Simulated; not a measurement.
# SbBa2B6Nd, r2SCAN: a self-consistent calculation at fixed positions

Program: an electronic-structure code (development build), plane waves with its own PAW datasets. The cell is a known structure type with other elements put in, then strained and with its atoms displaced. It was generated, and needn't be a real material.

## Input

Lengths are in Å, energies in eV and positions fractional. Keys for the starting density, mixing and convergence are left out.

```yaml
crystal:
  lattice:
    - [-0.076539, 4.28622, 4.262628]
    - [4.09637, -0.01591, 4.201999]
    - [4.133649, 4.26287, -0.053189]
  atoms:
    - { symbol: Sb, position: [0.994124, 0.0021, 0.003915] }
    - { symbol: Ba, position: [0.251147, 0.256364, 0.247701] }
    - { symbol: Ba, position: [0.749797, 0.750263, 0.748611] }
    - { symbol: B, position: [0.763844, 0.234785, 0.230254] }
    - { symbol: B, position: [0.238211, 0.769113, 0.233886] }
    - { symbol: B, position: [0.231805, 0.764201, 0.76017] }
    - { symbol: B, position: [0.769065, 0.232625, 0.759555] }
    - { symbol: B, position: [0.235786, 0.237666, 0.761532] }
    - { symbol: B, position: [0.771559, 0.760023, 0.238102] }
    - { symbol: Nd, position: [0.50516, 0.498375, 0.503931] }
kpoints:
  mp_grid: { grid: [4, 4, 4], shift: [0.5, 0.0, 0.0] }
magnetization:
  spin_polarized: false
scf:
  occupations: { method: fermi_dirac }
  lower_state_search: standard
hamiltonian:
  pseudopotentials: { kind: paw }
  xc: r2scan
basis:
  ecutwfc: 500
```

## Result

- Free energy: -26691.9408 eV per cell, -2669.1941 eV per atom (its zero depends on the PAW datasets)
- Energy extrapolated to zero smearing: -26691.7844 eV per cell
- Valence electrons: 67
- k-points at the start of the run: 32
- Spin: not polarised

Electrons near each atom are the smooth valence density's integral over a sphere (radii in Å: Sb 1.40, Ba 1.40, B 1.15, Nd 1.40). The spheres may overlap, only waves up to 11 Å⁻¹ are summed, and the values aren't ionic charges.

| Atom | Electrons |
|---|---|
| Sb 1 | 14.56 |
| Ba 2 | 7.54 |
| Ba 3 | 7.54 |
| B 4 | 2.97 |
| B 5 | 2.76 |
| B 6 | 2.89 |
| B 7 | 2.85 |
| B 8 | 2.79 |
| B 9 | 2.86 |
| Nd 10 | 12.41 |

Long-wave Fourier components of the smooth valence density, as its integral over the cell times exp(-iG·r), in electrons:

| h k l | d, Å | Re | Im |
|---|---|---|---|
| 1 0 0 | 4.947 | 2.85 | 0.78 |
| 0 0 1 | 4.911 | 2.64 | -0.02 |
| 0 1 0 | 4.852 | 2.49 | -0.26 |
| 1 1 1 | 4.828 | 2.92 | 0.48 |
| 1 0 1 | 4.282 | 13.3 | -0.39 |
| 1 1 0 | 4.258 | 13.3 | 0.35 |
| 0 1 1 | 4.152 | 13.2 | -0.49 |
| 2 1 1 | 3.022 | 19.7 | 0.07 |
| 0 1 -1 | 3.017 | 19.7 | 0.09 |
| 1 0 -1 | 3.014 | 19.6 | 0.40 |
| 1 -1 0 | 2.995 | 19.4 | 0.23 |
| 1 1 2 | 2.967 | 19.2 | -0.99 |
| 1 2 1 | 2.933 | 18.9 | -0.73 |
| 2 0 1 | 2.588 | 2.67 | 0.86 |

This state isn't known to be the ground state.
